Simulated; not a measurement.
# B2PrPtIr, a composed functional: a self-consistent calculation at fixed positions

Program: an electronic-structure code (development build), plane waves with its own PAW datasets. The cell is a crystal's, with a point defect. It was generated, and needn't be a real material.

## Input

Lengths are in Å, energies in eV and positions fractional. Keys for the starting density, mixing and convergence are left out.

```yaml
crystal:
  lattice:
    - [0.063128, 4.133477, -0.046718]
    - [3.851279, 0.063128, 0.092162]
    - [1.850974, 2.152152, -4.440395]
  atoms:
    - { symbol: B, position: [0.356298, 0.376518, 0.233171] }
    - { symbol: B, position: [0.646312, 0.639448, 0.766217] }
    - { symbol: Pr, position: [0.99958, 0.063423, 0.984053] }
    - { symbol: Pt, position: [0.752874, 0.275144, 0.439968] }
    - { symbol: Ir, position: [0.219389, 0.74584, 0.548418] }
kpoints:
  mp_grid: { grid: [5, 5, 4], shift: [0.5, 0.5, 0.0] }
magnetization:
  spin_polarized: false
scf:
  occupations: { method: fermi_dirac }
  lower_state_search: standard
hamiltonian:
  pseudopotentials: { kind: paw }
  xc: { exchange: r2scan, correlation: pbe }
basis:
  ecutwfc: 500
```

## Result

- Free energy: -31743.0911 eV per cell, -6348.6182 eV per atom (its zero depends on the PAW datasets)
- Energy extrapolated to zero smearing: -31742.9752 eV per cell
- Valence electrons: 54
- k-points at the start of the run: 51
- Spin: not polarised

Electrons near each atom are the smooth valence density's integral over a sphere (radii in Å: B 1.15, Pr 1.40, Pt 1.40, Ir 1.40). The spheres may overlap, only waves up to 11 Å⁻¹ are summed, and the values aren't ionic charges.

| Atom | Electrons |
|---|---|
| B 1 | 2.74 |
| B 2 | 2.75 |
| Pr 3 | 10.69 |
| Pt 4 | 17.32 |
| Ir 5 | 16.26 |

Long-wave Fourier components of the smooth valence density, as its integral over the cell times exp(-iG·r), in electrons:

| h k l | d, Å | Re | Im |
|---|---|---|---|
| 0 0 1 | 4.458 | -16.7 | -0.38 |
| 1 0 1 | 3.784 | 10.2 | 0.63 |
| 1 0 0 | 3.714 | 7.65 | 1.17 |
| 0 1 0 | 3.596 | 1.79 | -3.39 |
| 0 1 1 | 3.471 | -2.07 | -0.83 |
| 1 1 1 | 2.862 | -12.3 | -2.94 |
| 1 -1 0 | 2.771 | -12.2 | -0.94 |
| 1 0 2 | 2.441 | -4.53 | 0.04 |
| 1 1 0 | 2.429 | 19.3 | -1.25 |
| 1 -1 1 | 2.409 | 18.6 | 4.98 |
| 0 1 -1 | 2.409 | 11.3 | -1.82 |
| 1 1 2 | 2.388 | 18.3 | 1.00 |
| 1 0 -1 | 2.385 | -2.13 | -1.48 |
| 1 -1 -1 | 2.301 | 17.4 | 2.38 |

This state isn't known to be the ground state.
